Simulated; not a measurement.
# V2F4, r2SCAN: a self-consistent calculation at fixed positions

Program: an electronic-structure code (development build), plane waves with its own PAW datasets. The cell is a known structure type with other elements put in, at an estimated volume. It was generated, and needn't be a real material.

## Input

Lengths are in Å, energies in eV and positions fractional. Keys for the starting density, mixing and convergence are left out.

```yaml
crystal:
  lattice:
    - [4.94901378, 0.0, 0.0]
    - [0.0, 4.94901378, 0.0]
    - [0.0, 0.0, 3.25324251]
  atoms:
    - { symbol: V, position: [0.0, 0.0, 0.0], spin: 3.0 }
    - { symbol: V, position: [0.5, 0.5, 0.5], spin: 3.0 }
    - { symbol: F, position: [0.304, 0.304, 0.0] }
    - { symbol: F, position: [0.696, 0.696, 0.0] }
    - { symbol: F, position: [0.804, 0.196, 0.5] }
    - { symbol: F, position: [0.196, 0.804, 0.5] }
kpoints:
  mp_grid: { grid: [4, 4, 6], shift: [0.5, 0.5, 0.5] }
magnetization:
  spin_polarized: true
scf:
  occupations: { method: fermi_dirac, width: 0.0122 }
hamiltonian:
  pseudopotentials: { kind: paw }
  xc: r2scan
basis:
  ecutwfc: 500
```

## Result

- Free energy: -9079.6700 eV per cell, -1513.2783 eV per atom (its zero depends on the PAW datasets)
- Energy extrapolated to zero smearing: -9079.6700 eV per cell
- Valence electrons: 54
- k-points at the start of the run: 9
- Spin: collinear
- Total spin moment of the cell: about 6.0 μB

Electrons near each atom are the smooth valence density's integral over a sphere (radii in Å: V 1.40, F 0.96). The spheres may overlap, only waves up to 11 Å⁻¹ are summed, and the values aren't ionic charges. The spin moments are the program's own, from other spheres that don't overlap.

| Atom | Electrons | Spin moment, μB |
|---|---|---|
| V 1 | 12.03 | 2.33 |
| V 2 | 12.03 | 2.33 |
| F 3 | 6.76 | 0.03 |
| F 4 | 6.76 | 0.03 |
| F 5 | 6.76 | 0.03 |
| F 6 | 6.76 | 0.03 |

Long-wave Fourier components of the smooth valence density, as its integral over the cell times exp(-iG·r), in electrons:

| h k l | d, Å | Re | Im |
|---|---|---|---|
| 1 1 0 | 3.499 | 20.9 | 0.00 |
| 1 -1 0 | 3.499 | 20.9 | 0.00 |
| 0 1 1 | 2.719 | 8.73 | 0.00 |
| 0 1 -1 | 2.719 | 8.73 | 0.00 |
| 1 0 1 | 2.719 | 8.73 | 0.00 |
| 1 0 -1 | 2.719 | 8.73 | 0.00 |
| 0 2 0 | 2.474 | -0.58 | 0.00 |
| 2 0 0 | 2.474 | -0.58 | 0.00 |
| 1 1 1 | 2.383 | -16.8 | 0.00 |
| 1 1 -1 | 2.383 | -16.8 | 0.00 |
| 1 -1 1 | 2.383 | 16.8 | 0.00 |
| 1 -1 -1 | 2.383 | 16.8 | 0.00 |
| 1 2 0 | 2.213 | 10.5 | 0.00 |
| 1 -2 0 | 2.213 | -10.5 | 0.00 |

This state isn't known to be the ground state.
